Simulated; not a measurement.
# Bi2Hg2Cl2S4, PBE: a self-consistent calculation at fixed positions

Program: an electronic-structure code (development build), plane waves with its own PAW datasets. The cell is a known structure type with other elements put in, then strained and with its atoms displaced. It was generated, and needn't be a real material.

## Input

Lengths are in Å, energies in eV and positions fractional. Keys for the starting density, mixing and convergence are left out.

```yaml
crystal:
  lattice:
    - [0.023387, 3.914521, -0.065852]
    - [6.240144, -1.919438, 0.160607]
    - [-0.016119, 0.158325, -9.361883]
  atoms:
    - { symbol: Bi, position: [0.276054, 0.604217, 0.314419] }
    - { symbol: Bi, position: [0.691543, 0.449971, 0.703971] }
    - { symbol: Hg, position: [0.962471, 0.995194, 0.503978] }
    - { symbol: Hg, position: [0.075447, 0.026059, 0.975967] }
    - { symbol: Cl, position: [0.579597, 0.263086, 0.052643] }
    - { symbol: Cl, position: [0.319363, 0.708869, 0.940783] }
    - { symbol: S, position: [0.9046, 0.846852, 0.243404] }
    - { symbol: S, position: [0.015213, 0.125341, 0.749543] }
    - { symbol: S, position: [0.365973, 0.716752, 0.541979] }
    - { symbol: S, position: [0.709833, 0.32295, 0.456156] }
kpoints:
  mp_grid: { grid: [5, 3, 2], shift: [0.0, 0.5, 0.5] }
magnetization:
  spin_polarized: false
scf:
  occupations: { method: fermi_dirac }
  lower_state_search: "off"
hamiltonian:
  pseudopotentials: { kind: paw }
  xc: pbe
basis:
  ecutwfc: 420
```

## Result

- Free energy: -58187.9735 eV per cell, -5818.7973 eV per atom (its zero depends on the PAW datasets)
- Energy extrapolated to zero smearing: -58187.9732 eV per cell
- Valence electrons: 108
- k-points at the start of the run: 15
- Spin: not polarised

Electrons near each atom are the smooth valence density's integral over a sphere (radii in Å: Bi 1.40, Hg 1.40, Cl 1.28, S 1.32). The spheres may overlap, only waves up to 11 Å⁻¹ are summed, and the values aren't ionic charges.

| Atom | Electrons |
|---|---|
| Bi 1 | 12.99 |
| Bi 2 | 12.67 |
| Hg 3 | 18.67 |
| Hg 4 | 18.79 |
| Cl 5 | 6.32 |
| Cl 6 | 6.21 |
| S 7 | 5.38 |
| S 8 | 5.47 |
| S 9 | 5.59 |
| S 10 | 5.40 |

Long-wave Fourier components of the smooth valence density, as its integral over the cell times exp(-iG·r), in electrons:

| h k l | d, Å | Re | Im |
|---|---|---|---|
| 0 0 1 | 9.356 | -7.69 | 4.00 |
| 0 1 0 | 6.251 | 14.3 | 2.16 |
| 0 1 -1 | 5.252 | -3.72 | -6.76 |
| 0 1 1 | 5.145 | 18.6 | -3.93 |
| 0 0 2 | 4.678 | 21.7 | 6.05 |
| 0 1 -2 | 3.786 | 40.8 | -5.64 |
| 1 0 0 | 3.747 | 19.3 | -3.26 |
| 1 -1 0 | 3.721 | 19.9 | -2.23 |
| 0 1 2 | 3.706 | 25.9 | -1.96 |
| 1 0 1 | 3.510 | -11.7 | -9.52 |
| 1 -1 1 | 3.505 | 10.5 | -3.63 |
| 1 0 -1 | 3.448 | 7.62 | -11.8 |
| 1 -1 -1 | 3.412 | -8.96 | -14.7 |
| 0 2 0 | 3.126 | 21.6 | -6.85 |

This state isn't known to be the ground state.
